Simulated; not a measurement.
# PbNiF6, PBE +U: a self-consistent calculation at fixed positions

Program: an electronic-structure code (development build), plane waves with its own PAW datasets. The cell is strained, with displaced atoms. It was generated, and needn't be a real material.

## Input

Lengths are in Å, energies in eV and positions fractional. Keys for the starting density, mixing and convergence are left out.

```yaml
crystal:
  lattice:
    - [2.647461, 4.645395, -0.080743]
    - [-2.49017, 4.554583, -0.068823]
    - [-0.063107, -3.144003, 4.714008]
  atoms:
    - { symbol: Pb, position: [0.507243, 0.54046, 0.506786] }
    - { symbol: Ni, position: [0.961307, 0.993421, 0.978946] }
    - { symbol: F, position: [0.257342, 0.63176, 0.782966] }
    - { symbol: F, position: [0.870613, 0.295632, 0.772513] }
    - { symbol: F, position: [0.642683, 0.846228, 0.762969] }
    - { symbol: F, position: [0.749756, 0.33293, 0.226358] }
    - { symbol: F, position: [0.124587, 0.777815, 0.301288] }
    - { symbol: F, position: [0.383727, 0.053547, 0.203443] }
kpoints:
  mp_grid: { grid: [4, 4, 4], shift: [0.0, 0.0, 0.0] }
magnetization:
  spin_polarized: true
scf:
  occupations: { method: fermi_dirac }
hamiltonian:
  pseudopotentials: { kind: paw }
  xc: pbe
  hubbard:
    projectors: all-electron-ortho-atomic
    sites: [{ species: Ni, l: d, u_eff: 1.01 }]
basis:
  ecutwfc: 420
```

## Result

- Free energy: -22590.7462 eV per cell, -2823.8433 eV per atom (its zero depends on the PAW datasets)
- Energy extrapolated to zero smearing: -22590.7459 eV per cell
- Valence electrons: 74
- k-points at the start of the run: 36
- Spin: collinear
- Total spin moment of the cell: about 2.0 μB

Electrons near each atom are the smooth valence density's integral over a sphere (radii in Å: Pb 1.40, Ni 1.38, F 0.96). The spheres may overlap, only waves up to 11 Å⁻¹ are summed, and the values aren't ionic charges. The spin moments are the program's own, from other spheres that don't overlap.

| Atom | Electrons | Spin moment, μB |
|---|---|---|
| Pb 1 | 12.94 | 0.01 |
| Ni 2 | 17.84 | 1.60 |
| F 3 | 6.68 | 0.05 |
| F 4 | 6.71 | 0.04 |
| F 5 | 6.96 | 0.03 |
| F 6 | 6.76 | 0.03 |
| F 7 | 6.78 | 0.03 |
| F 8 | 6.63 | 0.06 |

Eigenvalues of the Hubbard occupation matrices (spin up; spin down):

- Ni 2 3d: 0.98 0.99 1.00 1.00 1.00; 0.12 0.18 0.99 0.99 1.00

Long-wave Fourier components of the smooth valence density, as its integral over the cell times exp(-iG·r), in electrons:

| h k l | d, Å | Re | Im |
|---|---|---|---|
| 0 0 1 | 4.662 | 8.80 | 2.87 |
| 1 1 -1 | 4.409 | 4.21 | 5.48 |
| 1 0 0 | 4.303 | 4.93 | 4.85 |
| 0 1 0 | 4.198 | 7.24 | 5.33 |
| 1 0 -1 | 3.849 | 26.1 | 2.04 |
| 1 1 0 | 3.784 | 28.7 | -2.11 |
| 0 1 -1 | 3.757 | 28.2 | -0.08 |
| 1 1 -2 | 2.828 | 18.8 | -3.29 |
| 1 0 1 | 2.747 | 12.2 | 5.19 |
| 0 1 1 | 2.725 | 14.7 | -6.99 |
| 2 1 -1 | 2.672 | 2.16 | 1.85 |
| 1 2 -1 | 2.592 | 8.18 | -1.83 |
| 1 -1 0 | 2.568 | 2.26 | 3.39 |
| 1 0 -2 | 2.404 | 4.37 | -6.65 |

This state isn't known to be the ground state.
